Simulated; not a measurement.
# Fe2Ti2O6, r2SCAN: a self-consistent calculation at fixed positions

Program: an electronic-structure code (development build), plane waves with its own PAW datasets. The cell is strained, with displaced atoms. It was generated, and needn't be a real material.

## Input

Lengths are in Å, energies in eV and positions fractional. Keys for the starting density, mixing and convergence are left out.

```yaml
crystal:
  lattice:
    - [5.093635, 0.053324, -0.058425]
    - [-2.500637, 4.502513, 0.042757]
    - [-0.084672, -3.005022, 4.779235]
  atoms:
    - { symbol: Fe, position: [0.33096, 0.721699, 0.04256] }
    - { symbol: Fe, position: [0.640488, 0.263748, 0.933277] }
    - { symbol: Ti, position: [0.156181, 0.310352, 0.449983] }
    - { symbol: Ti, position: [0.901735, 0.749922, 0.590896] }
    - { symbol: O, position: [0.58591, 0.525923, 0.753828] }
    - { symbol: O, position: [0.214139, 0.737787, 0.723573] }
    - { symbol: O, position: [0.973442, 0.182604, 0.733135] }
    - { symbol: O, position: [0.43317, 0.480239, 0.271628] }
    - { symbol: O, position: [0.730153, 0.232592, 0.280953] }
    - { symbol: O, position: [0.048185, 0.819714, 0.294347] }
kpoints:
  mp_grid: { grid: [4, 5, 4], shift: [0.5, 0.0, 0.0] }
magnetization:
  spin_polarized: false
scf:
  occupations: { method: fermi_dirac }
  lower_state_search: "off"
hamiltonian:
  pseudopotentials: { kind: paw }
  xc: r2scan
basis:
  ecutwfc: 500
```

## Result

- Free energy: -17396.0642 eV per cell, -1739.6064 eV per atom (its zero depends on the PAW datasets)
- Energy extrapolated to zero smearing: -17396.0478 eV per cell
- Valence electrons: 92
- k-points at the start of the run: 40
- Spin: not polarised

Electrons near each atom are the smooth valence density's integral over a sphere (radii in Å: Fe 1.40, Ti 1.40, O 0.95). The spheres may overlap, only waves up to 11 Å⁻¹ are summed, and the values aren't ionic charges.

| Atom | Electrons |
|---|---|
| Fe 1 | 15.56 |
| Fe 2 | 15.28 |
| Ti 3 | 11.64 |
| Ti 4 | 12.13 |
| O 5 | 5.67 |
| O 6 | 5.90 |
| O 7 | 5.78 |
| O 8 | 5.68 |
| O 9 | 5.69 |
| O 10 | 5.71 |

Long-wave Fourier components of the smooth valence density, as its integral over the cell times exp(-iG·r), in electrons:

| h k l | d, Å | Re | Im |
|---|---|---|---|
| 0 0 1 | 4.787 | 4.25 | 4.30 |
| 0 1 -1 | 4.311 | 0.53 | 0.19 |
| 1 0 0 | 4.255 | -1.30 | -3.53 |
| 1 -1 0 | 4.234 | -7.95 | -2.17 |
| 0 1 0 | 3.841 | -12.1 | 0.59 |
| 1 0 -1 | 3.829 | -16.0 | -1.58 |
| 1 -1 1 | 3.714 | -19.3 | 0.30 |
| 1 -1 -1 | 2.813 | -26.3 | -0.75 |
| 0 1 -2 | 2.805 | -23.0 | 1.66 |
| 1 0 1 | 2.778 | -28.1 | 3.31 |
| 1 1 -1 | 2.621 | 19.4 | -2.27 |
| 1 -2 1 | 2.574 | 19.5 | 3.08 |
| 2 -1 0 | 2.546 | 25.2 | 0.90 |
| 1 0 -2 | 2.437 | 1.43 | 0.17 |

This state isn't known to be the ground state.
